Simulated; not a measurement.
# Bi4Ni4O12, PBE +U: a self-consistent calculation at fixed positions

Program: an electronic-structure code (development build), plane waves with its own PAW datasets. The cell is a known structure type with other elements put in, at an estimated volume. It was generated, and needn't be a real material.

## Input

Lengths are in Å, energies in eV and positions fractional. Keys for the starting density, mixing and convergence are left out.

```yaml
crystal:
  lattice:
    - [2.78961704, 4.83177013, 0.0]
    - [8.36885312, -4.83177013, 0.0]
    - [-2.78961804, 1.61059305, 4.62365212]
  atoms:
    - { symbol: Bi, position: [0.0, 0.0, 0.0] }
    - { symbol: Bi, position: [0.5, 0.5, 0.0] }
    - { symbol: Bi, position: [0.0, 0.5, 0.5] }
    - { symbol: Bi, position: [0.5, 0.0, 0.5] }
    - { symbol: Ni, position: [0.0, 0.22109, 0.66327] }
    - { symbol: Ni, position: [0.5, 0.72109, 0.66327] }
    - { symbol: Ni, position: [0.0, 0.72109, 0.16327] }
    - { symbol: Ni, position: [0.5, 0.22109, 0.16327] }
    - { symbol: O, position: [0.231705, 0.166595, 0.85702] }
    - { symbol: O, position: [0.731705, 0.666595, 0.85702] }
    - { symbol: O, position: [0.20553, 0.72936, 0.85702] }
    - { symbol: O, position: [0.70553, 0.22936, 0.85702] }
    - { symbol: O, position: [0.062765, 0.461065, 0.85702] }
    - { symbol: O, position: [0.562765, 0.961065, 0.85702] }
    - { symbol: O, position: [0.268295, 0.166595, 0.35702] }
    - { symbol: O, position: [0.768295, 0.666595, 0.35702] }
    - { symbol: O, position: [0.29447, 0.72936, 0.35702] }
    - { symbol: O, position: [0.79447, 0.22936, 0.35702] }
    - { symbol: O, position: [0.437235, 0.461065, 0.35702] }
    - { symbol: O, position: [0.937235, 0.961065, 0.35702] }
kpoints:
  mp_grid: { grid: [3, 3, 4], shift: [0.0, 0.0, 0.5] }
magnetization:
  spin_polarized: true
scf:
  occupations: { method: gaussian, width: 0.1027 }
hamiltonian:
  pseudopotentials: { kind: paw }
  xc: pbe
  hubbard:
    projectors: all-electron-ortho-atomic
    sites: [{ species: Ni, l: d, u_eff: 6.07 }]
basis:
  ecutwfc: 420
```

## Result

- Free energy: -79734.5806 eV per cell, -3986.7290 eV per atom (its zero depends on the PAW datasets)
- Energy extrapolated to zero smearing: -79734.5585 eV per cell
- Valence electrons: 204
- k-points at the start of the run: 12
- Spin: collinear

Electrons near each atom are the smooth valence density's integral over a sphere (radii in Å: Bi 1.40, Ni 1.38, O 0.95). The spheres may overlap, only waves up to 11 Å⁻¹ are summed, and the values aren't ionic charges. The spin moments are the program's own, from other spheres that don't overlap.

| Atom | Electrons | Spin moment, μB |
|---|---|---|
| Bi 1 | 12.63 | -0.01 |
| Bi 2 | 12.63 | -0.01 |
| Bi 3 | 12.63 | -0.01 |
| Bi 4 | 12.63 | -0.01 |
| Ni 5 | 17.86 | 1.45 |
| Ni 6 | 17.86 | 1.45 |
| Ni 7 | 17.86 | 1.45 |
| Ni 8 | 17.86 | 1.45 |
| O 9 | 5.62 | -0.17 |
| O 10 | 5.62 | -0.17 |
| O 11 | 5.62 | -0.17 |
| O 12 | 5.62 | -0.17 |
| O 13 | 5.62 | -0.16 |
| O 14 | 5.62 | -0.16 |
| O 15 | 5.62 | -0.17 |
| O 16 | 5.62 | -0.17 |
| O 17 | 5.62 | -0.17 |
| O 18 | 5.62 | -0.17 |
| O 19 | 5.62 | -0.16 |
| O 20 | 5.62 | -0.16 |

Long-wave Fourier components of the smooth valence density, as the integral over the cell of the density times exp(-iG·r), in electrons:

| h k l | d, Å | Re | Im |
|---|---|---|---|
| 1 1 -1 | 3.965 | -28.1 | 34.5 |
| 1 -1 1 | 3.965 | -28.1 | -34.5 |
| 0 2 0 | 3.965 | -28.1 | -34.4 |
| 0 2 -2 | 2.817 | 59.5 | -22.5 |
| 1 1 1 | 2.817 | 59.5 | 22.5 |
| 1 -1 -1 | 2.817 | 59.5 | -22.5 |
| 2 0 0 | 2.790 | 61.7 | 0.00 |
| 1 -3 1 | 2.790 | 61.7 | 0.00 |
| 1 3 -1 | 2.790 | 61.7 | 0.00 |
| 2 0 1 | 2.389 | 17.1 | -13.6 |
| 2 0 -1 | 2.389 | -17.1 | -13.6 |
| 1 -3 2 | 2.389 | -17.1 | 13.6 |
| 1 3 -2 | 2.389 | 17.1 | 13.6 |
| 1 -3 0 | 2.389 | 17.1 | 13.6 |

This state isn't known to be the ground state.
